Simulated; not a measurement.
# H4I6O2K2, a composed functional: a self-consistent calculation at fixed positions

Program: an electronic-structure code (development build), plane waves with its own PAW datasets. The cell is a known structure type with other elements put in, at an estimated volume, with no exact symmetry. It was generated, and needn't be a real material.

## Input

Lengths are in Å, energies in eV and positions fractional. Keys for the starting density, mixing and convergence are left out.

```yaml
crystal:
  lattice:
    - [4.62235272, 0.21507985, -0.0750959]
    - [0.46681947, 10.08933874, -0.00583233]
    - [0.17561096, 0.00967827, 8.75369332]
  atoms:
    - { symbol: H, position: [0.387718, 0.787852, 0.37274] }
    - { symbol: H, position: [0.884716, 0.208727, 0.872515] }
    - { symbol: H, position: [0.374293, 0.652174, 0.336499] }
    - { symbol: H, position: [0.876421, 0.351394, 0.838083] }
    - { symbol: I, position: [0.390297, 0.02897, 0.999614] }
    - { symbol: I, position: [0.888173, 0.968749, 0.502677] }
    - { symbol: O, position: [0.397888, 0.732456, 0.297016] }
    - { symbol: O, position: [0.895867, 0.265686, 0.787288] }
    - { symbol: I, position: [0.922981, 0.45605, 0.405309] }
    - { symbol: I, position: [0.424829, 0.547799, 0.906887] }
    - { symbol: K, position: [0.897013, 0.763264, 0.121234] }
    - { symbol: K, position: [0.398508, 0.236075, 0.624908] }
    - { symbol: I, position: [0.166626, 0.240279, 0.201791] }
    - { symbol: I, position: [0.662022, 0.758749, 0.701956] }
kpoints:
  mp_grid: { grid: [4, 2, 2], shift: [0.5, 0.0, 0.5] }
magnetization:
  spin_polarized: false
scf:
  occupations: { method: fermi_dirac }
  lower_state_search: "off"
hamiltonian:
  pseudopotentials: { kind: paw }
  xc:
    exchange: { pbe: { weight: 1.0, kappa: 0.748, mu: 0.2567 } }
    correlation: lda
basis:
  ecutwfc: 420
```

## Result

- Free energy: -49994.8919 eV per cell, -3571.0637 eV per atom (its zero depends on the PAW datasets)
- Energy extrapolated to zero smearing: -49994.8915 eV per cell
- Valence electrons: 136
- k-points at the start of the run: 8
- Spin: not polarised

Electrons near each atom are the smooth valence density's integral over a sphere (radii in Å: H 0.66, I 1.40, O 0.95, K 1.40). The spheres may overlap, only waves up to 11 Å⁻¹ are summed, and the values aren't ionic charges.

| Atom | Electrons |
|---|---|
| H 1 | 1.36 |
| H 2 | 1.11 |
| H 3 | 1.26 |
| H 4 | 1.05 |
| I 5 | 15.11 |
| I 6 | 15.08 |
| O 7 | 6.17 |
| O 8 | 6.03 |
| I 9 | 15.10 |
| I 10 | 15.08 |
| K 11 | 7.81 |
| K 12 | 7.82 |
| I 13 | 15.03 |
| I 14 | 14.99 |

Long-wave Fourier components of the smooth valence density, as its integral over the cell times exp(-iG·r), in electrons:

| h k l | d, Å | Re | Im |
|---|---|---|---|
| 0 1 0 | 10.057 | 2.18 | 0.62 |
| 0 0 1 | 8.755 | -0.11 | 0.40 |
| 0 1 1 | 6.607 | -9.34 | -0.86 |
| 0 1 -1 | 6.600 | 9.61 | -1.80 |
| 0 2 0 | 5.028 | -4.62 | -0.56 |
| 1 0 0 | 4.608 | -0.61 | 0.18 |
| 0 0 2 | 4.378 | 5.02 | 3.83 |
| 0 2 1 | 4.362 | 3.87 | -20.1 |
| 0 2 -1 | 4.358 | -3.63 | -19.7 |
| 1 1 0 | 4.344 | -21.6 | -15.9 |
| 1 0 1 | 4.084 | -39.8 | -45.9 |
| 1 0 -1 | 4.072 | -7.24 | -2.08 |
| 1 -1 0 | 4.050 | 20.5 | 15.2 |
| 0 1 2 | 4.016 | 14.7 | -24.2 |

This state isn't known to be the ground state.
